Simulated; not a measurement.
# AlBr, a composed functional: a self-consistent calculation at fixed positions

Program: an electronic-structure code (development build), plane waves with its own PAW datasets. The cell is a known structure type with other elements put in, then strained and with its atoms displaced. It was generated, and needn't be a real material.

## Input

Lengths are in Å, energies in eV and positions fractional. Keys for the starting density, mixing and convergence are left out.

```yaml
crystal:
  lattice:
    - [-2.932993, 2.968898, -0.023351]
    - [2.933581, -0.024524, 3.185399]
    - [2.928314, 2.964289, -0.017988]
  atoms:
    - { symbol: Al, position: [0.060557, 0.031308, 0.932557] }
    - { symbol: Br, position: [0.576693, 0.081942, 0.482062] }
kpoints:
  mp_grid: { grid: [3, 4, 3], shift: [0, 0, 0] }
magnetization:
  spin_polarized: false
scf:
  occupations: { method: fermi_dirac }
hamiltonian:
  pseudopotentials: { kind: paw }
  xc:
    exchange: pbe
    correlation: pbe
    exx: { coeff: 0.366, omega: 0.144 }
basis:
  ecutwfc: 420
```

## Result

The hybrid ran on the mesh above. Its free energy and density were then corrected to a 5×6×5 mesh, by adding the change that a PBE run showed between the two meshes.

- Free energy: -3323.9683 eV per cell, -1661.9842 eV per atom (its zero depends on the PAW datasets)
- Valence electrons: 10
- k-points at the start of the run: 19
- Spin: not polarised

Electrons near each atom are the smooth valence density's integral over a sphere (radii in Å: Al 1.40, Br 1.40). The spheres may overlap, only waves up to 11 Å⁻¹ are summed, and the values aren't ionic charges.

| Atom | Electrons |
|---|---|
| Al 1 | 1.68 |
| Br 2 | 6.12 |

Long-wave Fourier components of the smooth valence density, as the integral over the cell of the density times exp(-iG·r), in electrons:

| h k l | d, Å | Re | Im |
|---|---|---|---|
| 1 -1 0 | 3.508 | -2.88 | -0.25 |
| 0 0 1 | 3.500 | -2.89 | -0.13 |
| 0 1 1 | 3.472 | -2.55 | 1.52 |
| 1 0 0 | 3.472 | -2.48 | 1.38 |
| 0 1 0 | 3.183 | 3.35 | -1.71 |
| 1 0 1 | 2.966 | 3.07 | -1.07 |
| 1 -1 -1 | 2.931 | 3.13 | -0.37 |
| 1 -1 1 | 2.185 | 1.15 | 0.15 |
| 1 -2 -1 | 2.158 | 0.98 | 0.49 |
| 1 1 1 | 2.155 | 0.67 | -0.86 |
| 1 0 -1 | 2.154 | 0.91 | -0.58 |
| 2 -1 0 | 2.086 | 0.80 | -0.37 |
| 0 1 2 | 2.083 | 0.84 | -0.33 |
| 1 -2 0 | 1.900 | -0.51 | -0.27 |

This state isn't known to be the ground state.
